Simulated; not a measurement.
# CrO3Bi, PBE +U: a self-consistent calculation at fixed positions

Program: an electronic-structure code (development build), plane waves with its own PAW datasets. The cell is a known structure type with other elements put in, at an estimated volume. It was generated, and needn't be a real material.

## Input

Lengths are in Å, energies in eV and positions fractional. Keys for the starting density, mixing and convergence are left out.

```yaml
crystal:
  lattice:
    - [3.89580669, 0.0, 0.0]
    - [0.0, 3.89580669, 0.0]
    - [0.0, 0.0, 3.89580669]
  atoms:
    - { symbol: Cr, position: [0.0, 0.0, 0.0], spin: -0.13 }
    - { symbol: O, position: [0.5, 0.0, 0.0] }
    - { symbol: O, position: [0.0, 0.5, 0.0] }
    - { symbol: O, position: [0.0, 0.0, 0.5] }
    - { symbol: Bi, position: [0.5, 0.5, 0.5] }
kpoints:
  mp_grid: { grid: [5, 5, 5], shift: [0.5, 0.5, 0.5] }
magnetization:
  spin_polarized: true
scf:
  occupations: { method: fermi_dirac }
hamiltonian:
  pseudopotentials: { kind: paw }
  xc: pbe
  hubbard:
    projectors: all-electron-ortho-atomic
    sites: [{ species: Cr, l: d, u_eff: 3.79 }]
basis:
  ecutwfc: 420
```

## Result

- Free energy: -17473.9571 eV per cell, -3494.7914 eV per atom (its zero depends on the PAW datasets)
- Valence electrons: 47
- Spin: collinear
- Total spin moment of the cell: about -3.0 μB

Electrons near each atom are the smooth valence density's integral over a sphere (radii in Å: Cr 1.40, O 0.95, Bi 1.40). The spheres may overlap, only waves up to 11 Å⁻¹ are summed, and the values aren't ionic charges. The spin moments are the program's own, from other spheres that don't overlap.

| Atom | Electrons | Spin moment, μB |
|---|---|---|
| Cr 1 | 14.38 | -2.37 |
| O 2 | 5.69 | 0.00 |
| O 3 | 5.69 | 0.00 |
| O 4 | 5.69 | 0.00 |
| Bi 5 | 12.38 | -0.04 |

Eigenvalues of the Hubbard occupation matrices (spin up; spin down):

- Cr 1 3d: 0.10 0.10 0.10 0.24 0.24; 0.31 0.31 0.98 0.98 0.98

Long-wave Fourier components of the smooth valence density, as the integral over the cell of the density times exp(-iG·r), in electrons:

| h k l | d, Å | Re | Im |
|---|---|---|---|
| 0 0 1 | 3.896 | 6.04 | 0.00 |
| 0 1 0 | 3.896 | 6.04 | 0.00 |
| 1 0 0 | 3.896 | 6.04 | 0.00 |
| 0 1 1 | 2.755 | 11.6 | 0.00 |
| 0 1 -1 | 2.755 | 11.6 | 0.00 |
| 1 0 1 | 2.755 | 11.6 | 0.00 |
| 1 0 -1 | 2.755 | 11.6 | 0.00 |
| 1 1 0 | 2.755 | 11.6 | 0.00 |
| 1 -1 0 | 2.755 | 11.6 | 0.00 |
| 1 1 1 | 2.249 | -8.51 | 0.00 |
| 1 1 -1 | 2.249 | -8.51 | 0.00 |
| 1 -1 1 | 2.249 | -8.51 | 0.00 |
| 1 -1 -1 | 2.249 | -8.51 | 0.00 |
| 0 0 2 | 1.948 | 19.4 | 0.00 |

This state isn't known to be the ground state.
